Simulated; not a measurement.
# NdCr, PBE: a self-consistent calculation at fixed positions

Program: an electronic-structure code (development build), plane waves with its own PAW datasets. The cell is a known structure type with other elements put in, at an estimated volume. It was generated, and needn't be a real material.

## Input

Lengths are in Å, energies in eV and positions fractional. Keys for the starting density, mixing and convergence are left out.

```yaml
crystal:
  lattice:
    - [3.79014738, 0.0, 0.0]
    - [0.0, 3.79014738, 0.0]
    - [0.0, 0.0, 3.79014738]
  atoms:
    - { symbol: Nd, position: [0.0, 0.0, 0.0] }
    - { symbol: Cr, position: [0.5, 0.5, 0.5] }
kpoints:
  mp_grid: { grid: [5, 5, 5], shift: [0.5, 0.5, 0.5] }
magnetization:
  spin_polarized: true
scf:
  occupations: { method: methfessel_paxton, width: 0.035 }
hamiltonian:
  pseudopotentials: { kind: paw }
  xc: pbe
basis:
  ecutwfc: 420
```

## Result

- Free energy: -10707.5518 eV per cell, -5353.7759 eV per atom (its zero depends on the PAW datasets)
- Energy extrapolated to zero smearing: -10707.5516 eV per cell
- Valence electrons: 28
- k-points at the start of the run: 63 (the crystal's symmetry wasn't imposed)
- Spin: collinear
- Total spin moment of the cell: about 0.5 μB

Electrons near each atom are the smooth valence density's integral over a sphere (radii in Å: Nd 1.40, Cr 1.40). The spheres may overlap, only waves up to 11 Å⁻¹ are summed, and the values aren't ionic charges. The spin moments are the program's own, from other spheres that don't overlap.

| Atom | Electrons | Spin moment, μB |
|---|---|---|
| Nd 1 | 11.54 | -3.30 |
| Cr 2 | 12.92 | 3.81 |

Long-wave Fourier components of the smooth valence density, as its integral over the cell times exp(-iG·r), in electrons:

| h k l | d, Å | Re | Im |
|---|---|---|---|
| 0 0 1 | 3.790 | -2.32 | 0.00 |
| 0 1 0 | 3.790 | -2.32 | 0.00 |
| 1 0 0 | 3.790 | -2.32 | 0.00 |
| 0 1 1 | 2.680 | 14.3 | 0.00 |
| 0 1 -1 | 2.680 | 14.3 | 0.00 |
| 1 0 1 | 2.680 | 14.3 | 0.00 |
| 1 0 -1 | 2.680 | 14.3 | 0.00 |
| 1 1 0 | 2.680 | 14.3 | 0.00 |
| 1 -1 0 | 2.680 | 14.3 | 0.00 |
| 1 1 1 | 2.188 | -3.26 | 0.00 |
| 1 1 -1 | 2.188 | -3.26 | 0.00 |
| 1 -1 1 | 2.188 | -3.26 | 0.00 |
| 1 -1 -1 | 2.188 | -3.26 | 0.00 |
| 0 0 2 | 1.895 | 9.12 | 0.00 |

This state isn't known to be the ground state. An open f shell has many self-consistent states, and a run often ends in a higher one.
